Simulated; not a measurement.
# AuRu3O6, HSE06: a self-consistent calculation at fixed positions

Program: an electronic-structure code (development build), plane waves with its own PAW datasets. The cell is a known structure type with other elements put in, at an estimated volume. It was generated, and needn't be a real material.

## Input

Lengths are in Å, energies in eV and positions fractional. Keys for the starting density, mixing and convergence are left out.

```yaml
crystal:
  lattice:
    - [3.186907, 0.0, 0.0]
    - [-0.076676, 4.83279, 0.0]
    - [-1.363933, -0.110627, 5.927569]
  atoms:
    - { symbol: Au, position: [0.0, 0.0, 0.0] }
    - { symbol: Ru, position: [0.388, 0.478, 0.2379] }
    - { symbol: Ru, position: [0.612, 0.522, 0.7621] }
    - { symbol: O, position: [0.162, 0.303, 0.885] }
    - { symbol: O, position: [0.838, 0.697, 0.115] }
    - { symbol: O, position: [0.484, 0.741, 0.478] }
    - { symbol: O, position: [0.516, 0.259, 0.522] }
    - { symbol: O, position: [0.13, 0.797, 0.793] }
    - { symbol: O, position: [0.87, 0.203, 0.207] }
    - { symbol: Ru, position: [0.0, 0.0, 0.5] }
kpoints:
  mp_grid: { grid: [4, 2, 2], shift: [0, 0, 0] }
magnetization:
  spin_polarized: false
scf:
  occupations: { method: fermi_dirac }
hamiltonian:
  pseudopotentials: { kind: paw }
  xc: hse06
basis:
  ecutwfc: 420
```

## Result

The hybrid ran on the mesh above. Its free energy and density were then corrected to a 6×4×3 mesh, by adding the change that a PBE run showed between the two meshes.

- Free energy: -34178.6204 eV per cell, -3417.8620 eV per atom (its zero depends on the PAW datasets)
- Valence electrons: 103
- k-points at the start of the run: 12
- Spin: not polarised

Electrons near each atom are the smooth valence density's integral over a sphere (radii in Å: Au 1.40, Ru 1.40, O 0.95). The spheres may overlap, only waves up to 11 Å⁻¹ are summed, and the values aren't ionic charges.

| Atom | Electrons |
|---|---|
| Au 1 | 20.51 |
| Ru 2 | 15.75 |
| Ru 3 | 15.75 |
| O 4 | 5.99 |
| O 5 | 5.99 |
| O 6 | 5.88 |
| O 7 | 5.88 |
| O 8 | 6.09 |
| O 9 | 6.09 |
| Ru 10 | 15.83 |

Long-wave Fourier components of the smooth valence density, as its integral over the cell times exp(-iG·r), in electrons:

| h k l | d, Å | Re | Im |
|---|---|---|---|
| 0 0 1 | 5.928 | 4.94 | 0.00 |
| 0 1 0 | 4.832 | 1.91 | 0.00 |
| 0 1 -1 | 3.780 | 4.01 | 0.00 |
| 0 1 1 | 3.712 | -5.21 | 0.00 |
| 1 0 0 | 3.105 | 8.81 | 0.00 |
| 1 0 -1 | 3.046 | 16.0 | 0.00 |
| 0 0 2 | 2.964 | 4.24 | 0.00 |
| 1 -1 0 | 2.636 | 33.6 | 0.00 |
| 1 1 0 | 2.589 | 29.9 | 0.00 |
| 1 -1 -1 | 2.588 | -6.75 | 0.00 |
| 1 1 -1 | 2.566 | -11.5 | 0.00 |
| 0 1 -2 | 2.548 | 30.2 | 0.00 |
| 1 0 1 | 2.527 | 12.2 | 0.00 |
| 0 1 2 | 2.506 | 31.5 | 0.00 |

This state isn't known to be the ground state.
